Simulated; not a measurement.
# Rh3Sc, PBE: a self-consistent calculation at fixed positions

Program: an electronic-structure code (development build), plane waves with its own PAW datasets. The cell is strained, with displaced atoms. It was generated, and needn't be a real material.

## Input

Lengths are in Å, energies in eV and positions fractional. Keys for the starting density, mixing and convergence are left out.

```yaml
crystal:
  lattice:
    - [3.962292, -0.043987, -0.069958]
    - [-0.043987, 3.869542, 0.005882]
    - [-0.069958, 0.005882, 3.895455]
  atoms:
    - { symbol: Rh, position: [0.012025, 0.485779, 0.488748] }
    - { symbol: Rh, position: [0.490663, 0.993698, 0.494036] }
    - { symbol: Rh, position: [0.487864, 0.490718, 0.976584] }
    - { symbol: Sc, position: [0.029531, 0.015472, 0.996405] }
kpoints:
  mp_grid: { grid: [5, 5, 5], shift: [0.5, 0.5, 0.0] }
magnetization:
  spin_polarized: false
scf:
  occupations: { method: fermi_dirac }
  lower_state_search: "off"
hamiltonian:
  pseudopotentials: { kind: paw }
  xc: pbe
basis:
  ecutwfc: 420
```

## Result

- Free energy: -21346.7024 eV per cell, -5336.6756 eV per atom (its zero depends on the PAW datasets)
- Energy extrapolated to zero smearing: -21346.6419 eV per cell
- Valence electrons: 62
- k-points at the start of the run: 63
- Spin: not polarised

Electrons near each atom are the smooth valence density's integral over a sphere (radii in Å: Rh 1.40, Sc 1.40). The spheres may overlap, only waves up to 11 Å⁻¹ are summed, and the values aren't ionic charges.

| Atom | Electrons |
|---|---|
| Rh 1 | 16.38 |
| Rh 2 | 16.38 |
| Rh 3 | 16.39 |
| Sc 4 | 9.97 |

Long-wave Fourier components of the smooth valence density, as the integral over the cell of the density times exp(-iG·r), in electrons:

| h k l | d, Å | Re | Im |
|---|---|---|---|
| 1 0 0 | 3.960 | -5.23 | -4.18 |
| 0 0 1 | 3.894 | -5.18 | 0.66 |
| 0 1 0 | 3.869 | -5.04 | -2.14 |
| 1 0 -1 | 2.827 | -4.14 | 1.16 |
| 1 -1 0 | 2.799 | -3.99 | 1.11 |
| 0 1 1 | 2.748 | -3.94 | -1.66 |
| 0 1 -1 | 2.741 | -4.03 | 0.33 |
| 1 1 0 | 2.737 | -4.29 | -1.43 |
| 1 0 1 | 2.728 | -3.89 | -2.15 |
| 1 -1 -1 | 2.302 | 28.8 | -3.62 |
| 1 1 -1 | 2.264 | 28.3 | -1.49 |
| 1 -1 1 | 2.244 | 28.0 | 0.69 |
| 1 1 1 | 2.215 | 27.1 | 2.65 |
| 2 0 0 | 1.980 | 23.2 | -0.68 |

This state isn't known to be the ground state.
